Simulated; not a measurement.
# H2S4, HSE06: a self-consistent calculation at fixed positions

Program: an electronic-structure code (development build), plane waves with its own PAW datasets. The cell is a known structure type with other elements put in, at an estimated volume. It was generated, and needn't be a real material.

## Input

Lengths are in Å, energies in eV and positions fractional. Keys for the starting density, mixing and convergence are left out.

```yaml
crystal:
  lattice:
    - [3.167341, 2.76554, 0.0]
    - [3.167341, -2.76554, 0.0]
    - [0.0, 0.0, -8.881239]
  atoms:
    - { symbol: H, position: [0.0, 0.0, 0.5] }
    - { symbol: H, position: [0.5, 0.5, 0.0] }
    - { symbol: S, position: [0.2, 0.8, 0.8719] }
    - { symbol: S, position: [0.3, 0.7, 0.3719] }
    - { symbol: S, position: [0.8, 0.2, 0.1281] }
    - { symbol: S, position: [0.7, 0.3, 0.6281] }
kpoints:
  mp_grid: { grid: [3, 3, 1], shift: [0, 0, 0] }
magnetization:
  spin_polarized: false
scf:
  occupations: { method: fermi_dirac }
hamiltonian:
  pseudopotentials: { kind: paw }
  xc: hse06
basis:
  ecutwfc: 420
```

## Result

The hybrid ran on the mesh above. Its free energy and density were then corrected to a 4×4×2 mesh, by adding the change that a PBE run showed between the two meshes.

- Free energy: -3630.5245 eV per cell, -605.0874 eV per atom (its zero depends on the PAW datasets)
- Valence electrons: 26
- k-points at the start of the run: 4
- Spin: not polarised

Electrons near each atom are the smooth valence density's integral over a sphere (radii in Å: H 0.66, S 1.32). The spheres may overlap, only waves up to 11 Å⁻¹ are summed, and the values aren't ionic charges.

| Atom | Electrons |
|---|---|
| H 1 | 0.42 |
| H 2 | 0.42 |
| S 3 | 4.72 |
| S 4 | 4.72 |
| S 5 | 4.72 |
| S 6 | 4.72 |

Long-wave Fourier components of the smooth valence density, as its integral over the cell times exp(-iG·r), in electrons:

| h k l | d, Å | Re | Im |
|---|---|---|---|
| 0 0 2 | 4.441 | 0.91 | 0.00 |
| 0 1 1 | 3.772 | 1.57 | 0.00 |
| 0 1 -1 | 3.772 | 1.57 | 0.00 |
| 1 0 1 | 3.772 | 1.57 | 0.00 |
| 1 0 -1 | 3.772 | 1.57 | 0.00 |
| 1 1 0 | 3.167 | 11.6 | 0.00 |
| 0 1 2 | 3.038 | -9.55 | 0.00 |
| 0 1 -2 | 3.038 | 9.55 | 0.00 |
| 1 0 2 | 3.038 | 9.55 | 0.00 |
| 1 0 -2 | 3.038 | -9.55 | 0.00 |
| 1 -1 0 | 2.765 | -5.88 | 0.00 |
| 1 -1 1 | 2.640 | 3.39 | 0.00 |
| 1 -1 -1 | 2.640 | -3.39 | 0.00 |
| 1 1 2 | 2.579 | 0.74 | 0.00 |

This state isn't known to be the ground state.
